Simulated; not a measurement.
# AgNMn3, r2SCAN50: a self-consistent calculation at fixed positions

Program: an electronic-structure code (development build), plane waves with its own PAW datasets. The cell is strained, with displaced atoms. It was generated, and needn't be a real material.

## Input

Lengths are in Å, energies in eV and positions fractional. Keys for the starting density, mixing and convergence are left out.

```yaml
crystal:
  lattice:
    - [4.13243, 0.070164, 0.039953]
    - [0.070164, 4.19636, -0.022903]
    - [0.039953, -0.022903, 4.098368]
  atoms:
    - { symbol: Ag, position: [0.942278, 0.015786, 0.992623] }
    - { symbol: "N", position: [0.512235, 0.50619, 0.481013] }
    - { symbol: Mn, position: [0.991052, 0.460589, 0.528479], spin: 4.5 }
    - { symbol: Mn, position: [0.492685, 0.961422, 0.466814], spin: 4.5 }
    - { symbol: Mn, position: [0.533504, 0.486614, 0.994022], spin: 4.5 }
kpoints:
  mp_grid: { grid: [4, 4, 5], shift: [0, 0, 0] }
magnetization:
  spin_polarized: true
scf:
  occupations: { method: fermi_dirac, width: 0.0417 }
hamiltonian:
  pseudopotentials: { kind: paw }
  xc: r2scan50
basis:
  ecutwfc: 500
```

## Result

- Free energy: -19693.0682 eV per cell, -3938.6136 eV per atom (its zero depends on the PAW datasets)
- Energy extrapolated to zero smearing: -19693.0678 eV per cell
- Valence electrons: 69
- k-points at the start of the run: 42
- Spin: collinear
- Total spin moment of the cell: about 4.0 μB

Electrons near each atom are the smooth valence density's integral over a sphere (radii in Å: Ag 1.40, N 1.02, Mn 1.40). The spheres may overlap, only waves up to 11 Å⁻¹ are summed, and the values aren't ionic charges. The spin moments are the program's own, from other spheres that don't overlap.

| Atom | Electrons | Spin moment, μB |
|---|---|---|
| Ag 1 | 18.33 | 0.00 |
| N 2 | 5.12 | -0.07 |
| Mn 3 | 14.34 | -3.94 |
| Mn 4 | 14.37 | 3.83 |
| Mn 5 | 14.42 | 3.91 |

Long-wave Fourier components of the smooth valence density, as the integral over the cell of the density times exp(-iG·r), in electrons:

| h k l | d, Å | Re | Im |
|---|---|---|---|
| 0 1 0 | 4.194 | -1.01 | -2.45 |
| 1 0 0 | 4.130 | -1.70 | 8.39 |
| 0 0 1 | 4.098 | -0.54 | 0.32 |
| 1 1 0 | 2.994 | 6.16 | -4.47 |
| 0 1 -1 | 2.948 | 4.63 | 1.02 |
| 1 0 1 | 2.938 | 4.54 | 10.7 |
| 0 1 1 | 2.914 | 6.68 | -5.38 |
| 1 -1 0 | 2.894 | 4.24 | 6.38 |
| 1 0 -1 | 2.881 | 5.34 | 1.66 |
| 1 1 1 | 2.424 | 32.7 | 7.78 |
| 1 1 -1 | 2.410 | 32.9 | 6.30 |
| 1 -1 1 | 2.389 | 31.8 | -0.53 |
| 1 -1 -1 | 2.340 | 31.4 | -1.85 |
| 0 2 0 | 2.097 | 32.8 | 6.85 |

This state isn't known to be the ground state.
